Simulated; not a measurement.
# Rb4Cl12V4, r2SCAN: a self-consistent calculation at fixed positions

Program: an electronic-structure code (development build), plane waves with its own PAW datasets. The cell is a crystal's, with a point defect. It was generated, and needn't be a real material.

## Input

Lengths are in Å, energies in eV and positions fractional. Keys for the starting density, mixing and convergence are left out.

```yaml
crystal:
  lattice:
    - [7.419592, 0.064087, -0.10984]
    - [-3.654295, 6.081277, -0.123023]
    - [-0.186468, -0.348814, 11.987039]
  atoms:
    - { symbol: Rb, position: [0.314722, 0.651823, 0.372675] }
    - { symbol: Rb, position: [0.346446, 0.646879, 0.884681] }
    - { symbol: Rb, position: [0.691159, 0.357368, 0.113113] }
    - { symbol: Rb, position: [0.677364, 0.342842, 0.613066] }
    - { symbol: Cl, position: [0.171437, 0.340783, 0.142999] }
    - { symbol: Cl, position: [0.161999, 0.342801, 0.637279] }
    - { symbol: Cl, position: [0.808735, 0.152867, 0.370354] }
    - { symbol: Cl, position: [0.830991, 0.158204, 0.879925] }
    - { symbol: Cl, position: [0.678423, 0.830027, 0.113259] }
    - { symbol: Cl, position: [0.700625, 0.84949, 0.617557] }
    - { symbol: V, position: [0.819601, 0.656273, 0.377212], spin: 2.0 }
    - { symbol: Cl, position: [0.825915, 0.645382, 0.873812] }
    - { symbol: Cl, position: [0.158996, 0.841733, 0.129277] }
    - { symbol: Cl, position: [0.142465, 0.823548, 0.62402] }
    - { symbol: Cl, position: [0.325296, 0.172897, 0.356721] }
    - { symbol: Cl, position: [0.330049, 0.134922, 0.875123] }
    - { symbol: V, position: [0.019109, 0.02529, 0.994372], spin: 2.0 }
    - { symbol: Cl, position: [0.985768, 0.006251, 0.512953] }
    - { symbol: V, position: [0.026048, 0.003356, 0.24452], spin: 2.0 }
    - { symbol: V, position: [0.01361, 0.00311, 0.75411], spin: 2.0 }
kpoints:
  mp_grid: { grid: [3, 3, 2], shift: [0.5, 0.5, 0.5] }
magnetization:
  spin_polarized: true
scf:
  occupations: { method: fermi_dirac }
hamiltonian:
  pseudopotentials: { kind: paw }
  xc: r2scan
basis:
  ecutwfc: 500
```

## Result

- Free energy: -37809.3311 eV per cell, -1890.4666 eV per atom (its zero depends on the PAW datasets)
- Energy extrapolated to zero smearing: -37809.2761 eV per cell
- Valence electrons: 172
- k-points at the start of the run: 9
- Spin: collinear
- Total spin moment of the cell: about 6.0 μB

Electrons near each atom are the smooth valence density's integral over a sphere (radii in Å: Rb 1.40, Cl 1.28, V 1.40). The spheres may overlap, only waves up to 11 Å⁻¹ are summed, and the values aren't ionic charges. The spin moments are the program's own, from other spheres that don't overlap.

| Atom | Electrons | Spin moment, μB |
|---|---|---|
| Rb 1 | 7.44 | 0.02 |
| Rb 2 | 7.44 | 0.00 |
| Rb 3 | 7.44 | 0.01 |
| Rb 4 | 7.44 | 0.01 |
| Cl 5 | 6.27 | 0.01 |
| Cl 6 | 6.25 | -0.05 |
| Cl 7 | 6.20 | -0.03 |
| Cl 8 | 6.26 | -0.01 |
| Cl 9 | 6.23 | 0.02 |
| Cl 10 | 6.25 | -0.27 |
| V 11 | 11.70 | 3.09 |
| Cl 12 | 6.22 | 0.00 |
| Cl 13 | 6.30 | 0.03 |
| Cl 14 | 6.26 | -0.05 |
| Cl 15 | 6.28 | -0.01 |
| Cl 16 | 6.27 | 0.01 |
| V 17 | 11.84 | -2.38 |
| Cl 18 | 6.30 | -0.46 |
| V 19 | 12.08 | 2.26 |
| V 20 | 11.85 | 2.34 |

Long-wave Fourier components of the smooth valence density, as its integral over the cell times exp(-iG·r), in electrons:

| h k l | d, Å | Re | Im |
|---|---|---|---|
| 0 0 1 | 11.968 | 3.38 | -4.29 |
| 1 0 0 | 6.385 | 43.2 | 3.73 |
| 1 -1 0 | 6.293 | 42.1 | -6.46 |
| 0 1 0 | 6.105 | 32.4 | 2.39 |
| 0 0 2 | 5.984 | -5.04 | 5.21 |
| 1 0 -1 | 5.769 | 1.67 | -5.65 |
| 1 -1 1 | 5.581 | 0.51 | 1.79 |
| 0 1 -1 | 5.570 | 5.55 | -7.52 |
| 1 -1 -1 | 5.559 | 8.45 | 4.13 |
| 1 0 1 | 5.508 | 3.88 | -5.55 |
| 0 1 1 | 5.315 | 10.6 | -1.26 |
| 1 0 -2 | 4.493 | -6.46 | 9.54 |
| 0 1 -2 | 4.402 | -0.02 | 3.81 |
| 1 -1 2 | 4.347 | -6.16 | 3.81 |

This state isn't known to be the ground state.
